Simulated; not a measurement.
# CeHg, PBE: a self-consistent calculation at fixed positions

Program: an electronic-structure code (development build), plane waves with its own PAW datasets. The cell matches entry 1525026 of the Crystallography Open Database, at 1.033 times its volume per atom.

## Input

Lengths are in Å, energies in eV and positions fractional. Keys for the starting density, mixing and convergence are left out.

```yaml
crystal:
  lattice:
    - [3.84958, 0.0, 0.0]
    - [0.0, 3.84958, 0.0]
    - [0.0, 0.0, 3.84958]
  atoms:
    - { symbol: Ce, position: [0.0, 0.0, 0.0] }
    - { symbol: Hg, position: [0.5, 0.5, 0.5] }
kpoints:
  mp_grid: { grid: [5, 5, 5], shift: [0.5, 0.5, 0.5] }
magnetization:
  spin_polarized: false
scf:
  occupations: { method: fermi_dirac }
  lower_state_search: "off"
hamiltonian:
  pseudopotentials: { kind: paw }
  xc: pbe
basis:
  ecutwfc: 420
```

## Result

- Free energy: -20389.7256 eV per cell, -10194.8628 eV per atom (its zero depends on the PAW datasets)
- Energy extrapolated to zero smearing: -20389.5690 eV per cell
- Valence electrons: 32
- k-points at the start of the run: 10
- Spin: not polarised

Electrons near each atom are the smooth valence density's integral over a sphere (radii in Å: Ce 1.40, Hg 1.40). The spheres may overlap, only waves up to 11 Å⁻¹ are summed, and the values aren't ionic charges.

| Atom | Electrons |
|---|---|
| Ce 1 | 9.29 |
| Hg 2 | 18.66 |

Long-wave Fourier components of the smooth valence density, as its integral over the cell times exp(-iG·r), in electrons:

| h k l | d, Å | Re | Im |
|---|---|---|---|
| 0 0 1 | 3.850 | -8.45 | 0.00 |
| 0 1 0 | 3.850 | -8.45 | 0.00 |
| 1 0 0 | 3.850 | -8.45 | 0.00 |
| 0 1 1 | 2.722 | 15.2 | 0.00 |
| 0 1 -1 | 2.722 | 15.2 | 0.00 |
| 1 0 1 | 2.722 | 15.2 | 0.00 |
| 1 0 -1 | 2.722 | 15.2 | 0.00 |
| 1 1 0 | 2.722 | 15.2 | 0.00 |
| 1 -1 0 | 2.722 | 15.2 | 0.00 |
| 1 1 1 | 2.223 | -6.58 | 0.00 |
| 1 1 -1 | 2.223 | -6.58 | 0.00 |
| 1 -1 1 | 2.223 | -6.58 | 0.00 |
| 1 -1 -1 | 2.223 | -6.58 | 0.00 |
| 0 0 2 | 1.925 | 8.55 | 0.00 |

This state isn't known to be the ground state.
